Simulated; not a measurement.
# TbI, a composed functional: a self-consistent calculation at fixed positions

Program: an electronic-structure code (development build), plane waves with its own PAW datasets. The cell is a known structure type with other elements put in, at an estimated volume. It was generated, and needn't be a real material.

## Input

Lengths are in Å, energies in eV and positions fractional. Keys for the starting density, mixing and convergence are left out.

```yaml
crystal:
  lattice:
    - [0.0, 3.232738, 3.232738]
    - [3.232738, 0.0, 3.232738]
    - [3.232738, 3.232738, 0.0]
  atoms:
    - { symbol: Tb, position: [0.0, 0.0, 0.0] }
    - { symbol: I, position: [0.5, 0.5, 0.5] }
kpoints:
  mp_grid: { grid: [5, 5, 5], shift: [0.0, 0.0, 0.0] }
magnetization:
  spin_polarized: false
scf:
  occupations: { method: fermi_dirac }
  lower_state_search: "off"
hamiltonian:
  pseudopotentials: { kind: paw }
  xc: { exchange: rpbe, correlation: pbe }
basis:
  ecutwfc: 420
```

## Result

- Free energy: -17473.7017 eV per cell, -8736.8508 eV per atom (its zero depends on the PAW datasets)
- Energy extrapolated to zero smearing: -17473.2914 eV per cell
- Valence electrons: 36
- k-points at the start of the run: 10
- Spin: not polarised

Electrons near each atom are the smooth valence density's integral over a sphere (radii in Å: Tb 1.40, I 1.40). The spheres may overlap, only waves up to 11 Å⁻¹ are summed, and the values aren't ionic charges.

| Atom | Electrons |
|---|---|
| Tb 1 | 16.90 |
| I 2 | 15.18 |

Long-wave Fourier components of the smooth valence density, as its integral over the cell times exp(-iG·r), in electrons:

| h k l | d, Å | Re | Im |
|---|---|---|---|
| 0 0 1 | 3.733 | 1.62 | 0.00 |
| 0 1 0 | 3.733 | 1.62 | 0.00 |
| 1 0 0 | 3.733 | 1.62 | 0.00 |
| 1 1 1 | 3.733 | 1.62 | 0.00 |
| 0 1 1 | 3.233 | 23.1 | 0.00 |
| 1 0 1 | 3.233 | 23.1 | 0.00 |
| 1 1 0 | 3.233 | 23.1 | 0.00 |
| 1 2 1 | 2.286 | 16.9 | 0.00 |
| 2 1 1 | 2.286 | 16.9 | 0.00 |
| 0 1 -1 | 2.286 | 16.9 | 0.00 |
| 1 0 -1 | 2.286 | 16.9 | 0.00 |
| 1 1 2 | 2.286 | 16.9 | 0.00 |
| 1 -1 0 | 2.286 | 16.9 | 0.00 |
| 0 1 2 | 1.949 | 1.37 | 0.00 |

This state isn't known to be the ground state.
